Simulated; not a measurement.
# SnHgK2Se4, PBE: a self-consistent calculation at fixed positions

Program: an electronic-structure code (development build), plane waves with its own PAW datasets. The cell matches entry 1535475 of the Crystallography Open Database, at 0.989 times its volume per atom.

## Input

Lengths are in Å, energies in eV and positions fractional. Keys for the starting density, mixing and convergence are left out.

```yaml
crystal:
  lattice:
    - [-4.018735, 4.018735, 3.461658]
    - [4.018735, -4.018735, 3.461658]
    - [4.018735, 4.018735, -3.461658]
  atoms:
    - { symbol: Sn, position: [0.5, 0.5, 0.0] }
    - { symbol: Hg, position: [0.0, 0.0, 0.0] }
    - { symbol: K, position: [0.5, 0.0, 0.5] }
    - { symbol: K, position: [0.0, 0.5, 0.5] }
    - { symbol: Se, position: [0.5641, 0.5641, 0.6556] }
    - { symbol: Se, position: [0.4359, 0.0915, 0.0] }
    - { symbol: Se, position: [0.9085, 0.9085, 0.3444] }
    - { symbol: Se, position: [0.0915, 0.4359, 0.0] }
kpoints:
  mp_grid: { grid: [4, 4, 3], shift: [0.5, 0.5, 0.0] }
magnetization:
  spin_polarized: false
scf:
  occupations: { method: fermi_dirac }
  lower_state_search: "off"
hamiltonian:
  pseudopotentials: { kind: paw }
  xc: pbe
basis:
  ecutwfc: 420
```

## Result

- Free energy: -44795.2117 eV per cell, -5599.4015 eV per atom (its zero depends on the PAW datasets)
- Energy extrapolated to zero smearing: -44795.2116 eV per cell
- Valence electrons: 116
- k-points at the start of the run: 16
- Spin: not polarised

Electrons near each atom are the smooth valence density's integral over a sphere (radii in Å: Sn 1.40, Hg 1.40, K 1.40, Se 1.40). The spheres may overlap, only waves up to 11 Å⁻¹ are summed, and the values aren't ionic charges.

| Atom | Electrons |
|---|---|
| Sn 1 | 12.32 |
| Hg 2 | 18.59 |
| K 3 | 7.82 |
| K 4 | 7.82 |
| Se 5 | 15.03 |
| Se 6 | 15.03 |
| Se 7 | 15.03 |
| Se 8 | 15.03 |

Long-wave Fourier components of the smooth valence density, as its integral over the cell times exp(-iG·r), in electrons:

| h k l | d, Å | Re | Im |
|---|---|---|---|
| 0 0 1 | 5.683 | 26.8 | 0.00 |
| 1 -1 0 | 5.683 | 26.8 | 0.00 |
| 0 1 0 | 5.246 | 3.38 | 0.00 |
| 0 1 -1 | 5.246 | 3.37 | 0.00 |
| 1 0 0 | 5.246 | 3.38 | 0.00 |
| 1 0 -1 | 5.246 | 3.37 | 0.00 |
| 1 -1 -1 | 4.019 | 9.02 | 0.00 |
| 1 -1 1 | 4.019 | 9.02 | 0.00 |
| 1 1 -1 | 3.462 | -12.8 | 0.00 |
| 0 1 1 | 3.190 | 5.63 | -33.1 |
| 1 -2 0 | 3.190 | 5.63 | -33.1 |
| 1 -2 1 | 3.190 | 5.63 | -33.1 |
| 2 -1 0 | 3.190 | 5.63 | 33.1 |
| 2 -1 -1 | 3.190 | 5.63 | 33.1 |

This state isn't known to be the ground state.
